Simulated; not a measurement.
# Gd6Ge10, r2SCAN: a self-consistent calculation at fixed positions

Program: an electronic-structure code (development build), plane waves with its own PAW datasets. The cell is strained, with displaced atoms. It was generated, and needn't be a real material.

## Input

Lengths are in Å, energies in eV and positions fractional. Keys for the starting density, mixing and convergence are left out.

```yaml
crystal:
  lattice:
    - [-5.904379, -0.01172, -0.022484]
    - [2.978981, 0.040887, 7.094988]
    - [2.969771, 8.913111, 0.055341]
  atoms:
    - { symbol: Gd, position: [0.972259, 0.979903, 0.015308] }
    - { symbol: Gd, position: [0.2506, 0.48295, 0.517955] }
    - { symbol: Gd, position: [0.575338, 0.50325, 0.150046] }
    - { symbol: Gd, position: [0.925216, 0.494015, 0.849901] }
    - { symbol: Gd, position: [0.381602, 0.022265, 0.6636] }
    - { symbol: Gd, position: [0.60935, 0.020789, 0.323022] }
    - { symbol: Ge, position: [0.421596, 0.883922, 0.01061] }
    - { symbol: Ge, position: [0.700048, 0.402601, 0.518591] }
    - { symbol: Ge, position: [0.929508, 0.285348, 0.117149] }
    - { symbol: Ge, position: [0.396806, 0.323122, 0.840561] }
    - { symbol: Ge, position: [0.766643, 0.810658, 0.63567] }
    - { symbol: Ge, position: [0.029666, 0.7961, 0.36915] }
    - { symbol: Ge, position: [0.151666, 0.682501, 0.171361] }
    - { symbol: Ge, position: [0.491712, 0.675246, 0.842961] }
    - { symbol: Ge, position: [0.935688, 0.17915, 0.678675] }
    - { symbol: Ge, position: [0.297679, 0.181913, 0.335012] }
kpoints:
  mp_grid: { grid: [4, 3, 2], shift: [0.5, 0.5, 0.5] }
magnetization:
  spin_polarized: false
scf:
  occupations: { method: fermi_dirac, width: 0.0124 }
  lower_state_search: standard
hamiltonian:
  pseudopotentials: { kind: paw }
  xc: r2scan
basis:
  ecutwfc: 500
```

## Result

- Free energy: -99068.2466 eV per cell, -6191.7654 eV per atom (its zero depends on the PAW datasets)
- Energy extrapolated to zero smearing: -99068.2429 eV per cell
- Valence electrons: 248
- k-points at the start of the run: 12
- Spin: not polarised

Electrons near each atom are the smooth valence density's integral over a sphere (radii in Å: Gd 1.40, Ge 1.40). The spheres may overlap, only waves up to 11 Å⁻¹ are summed, and the values aren't ionic charges.

| Atom | Electrons |
|---|---|
| Gd 1 | 15.87 |
| Gd 2 | 15.86 |
| Gd 3 | 15.83 |
| Gd 4 | 15.89 |
| Gd 5 | 15.85 |
| Gd 6 | 15.90 |
| Ge 7 | 13.02 |
| Ge 8 | 12.99 |
| Ge 9 | 12.92 |
| Ge 10 | 13.07 |
| Ge 11 | 12.82 |
| Ge 12 | 12.87 |
| Ge 13 | 13.10 |
| Ge 14 | 13.09 |
| Ge 15 | 13.09 |
| Ge 16 | 13.10 |

Long-wave Fourier components of the smooth valence density, as its integral over the cell times exp(-iG·r), in electrons:

| h k l | d, Å | Re | Im |
|---|---|---|---|
| 0 0 1 | 8.907 | 4.03 | 2.74 |
| 0 1 0 | 7.083 | -1.58 | -3.02 |
| 0 1 1 | 5.571 | 1.05 | 4.66 |
| 0 1 -1 | 5.518 | -8.64 | 19.2 |
| 1 -1 -1 | 5.235 | 12.1 | -0.54 |
| 1 -1 0 | 5.213 | -2.08 | -1.50 |
| 1 0 0 | 5.199 | -5.15 | -3.24 |
| 1 0 -1 | 5.198 | 12.2 | 6.55 |
| 0 0 2 | 4.453 | -3.48 | -10.0 |
| 1 -1 -2 | 4.036 | -13.6 | 4.03 |
| 1 0 1 | 4.010 | -2.37 | -5.85 |
| 1 0 -2 | 4.009 | -5.21 | 12.7 |
| 1 -1 1 | 4.006 | -14.5 | 19.8 |
| 0 1 2 | 3.787 | -7.62 | 2.71 |

This state isn't known to be the ground state.
